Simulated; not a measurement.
# CoLuO3, PBE with spin-orbit coupling: a self-consistent calculation at fixed positions

Program: an electronic-structure code (development build), plane waves with its own PAW datasets. The cell is a known structure type with other elements put in, at an estimated volume. It was generated, and needn't be a real material.

## Input

Lengths are in Å, energies in eV and positions fractional. Keys for the starting density, mixing and convergence are left out.

```yaml
crystal:
  lattice:
    - [3.807726, 0.0, 0.0]
    - [0.0, 3.807726, 0.0]
    - [0.0, 0.0, 3.807726]
  atoms:
    - { symbol: Co, position: [0.0, 0.0, 0.0] }
    - { symbol: Lu, position: [0.5, 0.5, 0.5] }
    - { symbol: O, position: [0.5, 0.5, 0.0] }
    - { symbol: O, position: [0.0, 0.5, 0.5] }
    - { symbol: O, position: [0.5, 0.0, 0.5] }
kpoints:
  mp_grid: { grid: [5, 5, 5], shift: [0.5, 0.5, 0.5] }
magnetization:
  noncollinear: true
  spin_orbit: true
scf:
  occupations: { method: fermi_dirac }
hamiltonian:
  pseudopotentials: { kind: paw_fr }
  xc: pbe
basis:
  ecutwfc: 420
```

## Result

- Free energy: -21572.0956 eV per cell, -4314.4191 eV per atom (its zero depends on the PAW datasets)
- Energy extrapolated to zero smearing: -21571.8635 eV per cell
- Valence electrons: 60
- k-points at the start of the run: 10
- Spin: spinor wavefunctions, with every site's spin moment under 0.01 μB

Electrons near each atom are the smooth valence density's integral over a sphere (radii in Å: Co 1.39, Lu 1.40, O 0.95). The spheres may overlap, only waves up to 11 Å⁻¹ are summed, and the values aren't ionic charges.

| Atom | Electrons |
|---|---|
| Co 1 | 15.68 |
| Lu 2 | 25.02 |
| O 3 | 5.79 |
| O 4 | 5.79 |
| O 5 | 5.79 |

Long-wave Fourier components of the smooth valence density, as the integral over the cell of the density times exp(-iG·r), in electrons:

| h k l | d, Å | Re | Im |
|---|---|---|---|
| 0 0 1 | 3.808 | -10.7 | 0.00 |
| 0 1 0 | 3.808 | -10.7 | 0.00 |
| 1 0 0 | 3.808 | -10.7 | 0.00 |
| 0 1 1 | 2.692 | 23.7 | 0.00 |
| 0 1 -1 | 2.692 | 23.7 | 0.00 |
| 1 0 1 | 2.692 | 23.7 | 0.00 |
| 1 0 -1 | 2.692 | 23.7 | 0.00 |
| 1 1 0 | 2.692 | 23.7 | 0.00 |
| 1 -1 0 | 2.692 | 23.7 | 0.00 |
| 1 1 1 | 2.198 | 6.94 | 0.00 |
| 1 1 -1 | 2.198 | 6.94 | 0.00 |
| 1 -1 1 | 2.198 | 6.94 | 0.00 |
| 1 -1 -1 | 2.198 | 6.94 | 0.00 |
| 0 0 2 | 1.904 | 29.7 | 0.00 |

A later search on this cell and these settings reached a state 258 meV per atom lower, so the state above isn't the ground state.
